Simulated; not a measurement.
# Yb4Zn4Sn4, RPBE: a self-consistent calculation at fixed positions

Program: an electronic-structure code (development build), plane waves with its own PAW datasets. The cell is strained, with displaced atoms. It was generated, and needn't be a real material.

## Input

Lengths are in Å, energies in eV and positions fractional. Keys for the starting density, mixing and convergence are left out.

```yaml
crystal:
  lattice:
    - [6.771153, 3.808788, -0.009925]
    - [-2.339369, 3.951367, 0.040577]
    - [2.175286, 3.93198, 7.473846]
  atoms:
    - { symbol: Yb, position: [0.367328, 0.351887, 0.219768] }
    - { symbol: Yb, position: [0.890878, 0.82759, 0.250924] }
    - { symbol: Yb, position: [0.124689, 0.146439, 0.743329] }
    - { symbol: Yb, position: [0.615474, 0.653047, 0.758653] }
    - { symbol: Zn, position: [0.135484, 0.500153, 0.053473] }
    - { symbol: Zn, position: [0.658513, 0.001705, 0.05234] }
    - { symbol: Zn, position: [0.045769, 0.701519, 0.575569] }
    - { symbol: Zn, position: [0.54189, 0.164594, 0.550685] }
    - { symbol: Sn, position: [0.447244, 0.747623, 0.431641] }
    - { symbol: Sn, position: [0.930755, 0.219899, 0.483763] }
    - { symbol: Sn, position: [0.36175, 0.999928, 0.984773] }
    - { symbol: Sn, position: [0.840567, 0.493813, 0.985741] }
kpoints:
  mp_grid: { grid: [3, 4, 3], shift: [0.0, 0.5, 0.0] }
magnetization:
  spin_polarized: false
scf:
  occupations: { method: fermi_dirac }
  lower_state_search: "off"
hamiltonian:
  pseudopotentials: { kind: paw }
  xc: rpbe
basis:
  ecutwfc: 420
```

## Result

- Free energy: -92661.6410 eV per cell, -7721.8034 eV per atom (its zero depends on the PAW datasets)
- Energy extrapolated to zero smearing: -92661.4901 eV per cell
- Valence electrons: 200
- k-points at the start of the run: 18
- Spin: not polarised

Electrons near each atom are the smooth valence density's integral over a sphere (radii in Å: Yb 1.40, Zn 1.40, Sn 1.40). The spheres may overlap, only waves up to 11 Å⁻¹ are summed, and the values aren't ionic charges.

| Atom | Electrons |
|---|---|
| Yb 1 | 22.15 |
| Yb 2 | 22.10 |
| Yb 3 | 22.06 |
| Yb 4 | 22.08 |
| Zn 5 | 11.42 |
| Zn 6 | 11.49 |
| Zn 7 | 11.36 |
| Zn 8 | 11.28 |
| Sn 9 | 12.39 |
| Sn 10 | 12.45 |
| Sn 11 | 12.49 |
| Sn 12 | 12.48 |

Long-wave Fourier components of the smooth valence density, as its integral over the cell times exp(-iG·r), in electrons:

| h k l | d, Å | Re | Im |
|---|---|---|---|
| 0 0 1 | 7.458 | 6.00 | -2.55 |
| 1 0 0 | 6.895 | 0.76 | -0.42 |
| 1 0 1 | 6.883 | -5.93 | -0.03 |
| 0 1 1 | 4.409 | -4.31 | 1.62 |
| 0 1 0 | 4.366 | 2.08 | 2.68 |
| 1 0 -1 | 4.192 | -2.45 | -2.03 |
| 1 0 2 | 4.183 | -8.46 | -0.36 |
| 1 -1 0 | 3.991 | 31.5 | 1.81 |
| 1 1 1 | 3.914 | 39.1 | 3.11 |
| 2 0 1 | 3.884 | 34.1 | 4.70 |
| 0 0 2 | 3.729 | -9.53 | -18.2 |
| 1 -1 -1 | 3.543 | -3.54 | -6.09 |
| 1 -1 1 | 3.495 | -1.66 | -4.59 |
| 1 1 2 | 3.486 | 36.7 | 8.60 |

This state isn't known to be the ground state.
